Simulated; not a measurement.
# Ga3SbN, PBE: a self-consistent calculation at fixed positions

Program: an electronic-structure code (development build), plane waves with its own PAW datasets. The cell is a known structure type with other elements put in, then strained and with its atoms displaced. It was generated, and needn't be a real material.

## Input

Lengths are in Å, energies in eV and positions fractional. Keys for the starting density, mixing and convergence are left out.

```yaml
crystal:
  lattice:
    - [4.386198, -0.016572, -0.009163]
    - [-0.016572, 4.357921, -0.031057]
    - [-0.009163, -0.031057, 4.353475]
  atoms:
    - { symbol: Ga, position: [0.48016, 0.504098, 0.017369] }
    - { symbol: Ga, position: [0.037232, 0.481057, 0.464497] }
    - { symbol: Ga, position: [0.516321, 0.977111, 0.447185] }
    - { symbol: Sb, position: [0.000778, 0.049214, 0.949349] }
    - { symbol: "N", position: [0.46565, 0.539842, 0.485908] }
kpoints:
  mp_grid: { grid: [4, 4, 4], shift: [0.0, 0.0, 0.0] }
magnetization:
  spin_polarized: false
scf:
  occupations: { method: methfessel_paxton, width: 0.0824 }
  lower_state_search: "off"
hamiltonian:
  pseudopotentials: { kind: paw }
  xc: pbe
basis:
  ecutwfc: 420
```

## Result

- Free energy: -18215.3731 eV per cell, -3643.0746 eV per atom (its zero depends on the PAW datasets)
- Energy extrapolated to zero smearing: -18215.3725 eV per cell
- Valence electrons: 59
- k-points at the start of the run: 36
- Spin: not polarised

Electrons near each atom are the smooth valence density's integral over a sphere (radii in Å: Ga 1.40, Sb 1.40, N 1.02). The spheres may overlap, only waves up to 11 Å⁻¹ are summed, and the values aren't ionic charges.

| Atom | Electrons |
|---|---|
| Ga 1 | 12.08 |
| Ga 2 | 12.24 |
| Ga 3 | 12.16 |
| Sb 4 | 13.10 |
| N 5 | 4.88 |

Long-wave Fourier components of the smooth valence density, as its integral over the cell times exp(-iG·r), in electrons:

| h k l | d, Å | Re | Im |
|---|---|---|---|
| 1 0 0 | 4.386 | -3.56 | -3.63 |
| 0 1 0 | 4.357 | -3.96 | -1.92 |
| 0 0 1 | 4.353 | -3.27 | -3.80 |
| 1 -1 0 | 3.103 | 3.34 | 11.1 |
| 0 1 -1 | 3.102 | 1.63 | -6.47 |
| 1 0 -1 | 3.096 | 3.23 | -4.42 |
| 1 0 1 | 3.083 | 2.54 | 5.84 |
| 1 1 0 | 3.079 | 2.94 | -1.35 |
| 0 1 1 | 3.058 | 3.85 | -0.36 |
| 1 -1 1 | 2.535 | 28.2 | 2.89 |
| 1 1 -1 | 2.530 | 26.8 | -7.49 |
| 1 -1 -1 | 2.518 | 26.4 | -8.00 |
| 1 1 1 | 2.499 | 28.3 | 3.66 |
| 2 0 0 | 2.193 | 29.8 | -2.04 |

This state isn't known to be the ground state.
